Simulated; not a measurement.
# Li4O4Cu2, r2SCAN +U: a self-consistent calculation at fixed positions

Program: an electronic-structure code (development build), plane waves with its own PAW datasets. The cell is a known structure type with other elements put in, at an estimated volume. It was generated, and needn't be a real material.

## Input

Lengths are in Å, energies in eV and positions fractional. Keys for the starting density, mixing and convergence are left out.

```yaml
crystal:
  lattice:
    - [1.83630001, 4.30814121, -4.71385421]
    - [3.67260001, 0.0, 0.0]
    - [-1.83630001, 1.43604707, 4.71385421]
  atoms:
    - { symbol: Li, position: [0.14065, 0.7187, 0.57805] }
    - { symbol: Li, position: [0.64065, 0.7187, 0.07805] }
    - { symbol: Li, position: [0.35935, 0.2813, 0.92195] }
    - { symbol: Li, position: [0.85935, 0.2813, 0.42195] }
    - { symbol: O, position: [0.17865, 0.1427, 0.46405] }
    - { symbol: O, position: [0.67865, 0.1427, 0.96405] }
    - { symbol: O, position: [0.32135, 0.8573, 0.03595] }
    - { symbol: O, position: [0.82135, 0.8573, 0.53595] }
    - { symbol: Cu, position: [0.0, 0.0, 0.0] }
    - { symbol: Cu, position: [0.5, 0.0, 0.5] }
kpoints:
  mp_grid: { grid: [4, 5, 4], shift: [0.0, 0.5, 0.5] }
magnetization:
  spin_polarized: true
scf:
  occupations: { method: methfessel_paxton, width: 0.0992 }
hamiltonian:
  pseudopotentials: { kind: paw }
  xc: r2scan
  hubbard:
    projectors: all-electron-ortho-atomic
    sites: [{ species: Cu, l: d, u_eff: 4.96 }]
total_charge: 1
basis:
  ecutwfc: 500
```

## Result

- Free energy: -16366.3249 eV per cell, -1636.6325 eV per atom (its zero depends on the PAW datasets)
- Energy extrapolated to zero smearing: -16366.3250 eV per cell
- Valence electrons: 73
- k-points at the start of the run: 40
- Spin: collinear
- Total spin moment of the cell: about 1.0 μB

Electrons near each atom are the smooth valence density's integral over a sphere (radii in Å: Li 1.40, O 0.95, Cu 1.40). The spheres may overlap, only waves up to 11 Å⁻¹ are summed, and the values aren't ionic charges. The spin moments are the program's own, from other spheres that don't overlap.

| Atom | Electrons | Spin moment, μB |
|---|---|---|
| Li 1 | 3.78 | 0.00 |
| Li 2 | 3.78 | 0.00 |
| Li 3 | 3.78 | 0.00 |
| Li 4 | 3.78 | 0.00 |
| O 5 | 5.65 | -0.04 |
| O 6 | 5.65 | -0.04 |
| O 7 | 5.65 | -0.04 |
| O 8 | 5.65 | -0.04 |
| Cu 9 | 18.80 | 0.57 |
| Cu 10 | 18.80 | 0.57 |

Long-wave Fourier components of the smooth valence density, as its integral over the cell times exp(-iG·r), in electrons:

| h k l | d, Å | Re | Im |
|---|---|---|---|
| 1 0 -1 | 4.714 | 19.9 | 0.00 |
| 0 1 0 | 3.422 | 41.0 | 0.00 |
| 1 1 -1 | 3.422 | 41.0 | 0.00 |
| 1 0 1 | 2.747 | 15.6 | 0.00 |
| 2 0 0 | 2.747 | 15.6 | 0.00 |
| 1 -1 -1 | 2.388 | 15.8 | 0.00 |
| 2 1 -2 | 2.388 | 15.8 | 0.00 |
| 2 0 -2 | 2.357 | 16.9 | 0.00 |
| 1 -1 1 | 2.262 | 17.3 | 0.00 |
| 2 1 0 | 2.262 | 17.3 | 0.00 |
| 3 0 -1 | 2.120 | 39.1 | 0.00 |
| 0 0 2 | 2.120 | 39.1 | 0.00 |
| 0 1 -2 | 2.040 | 20.2 | 0.00 |
| 3 1 -1 | 2.040 | 20.2 | 0.00 |

This state isn't known to be the ground state.
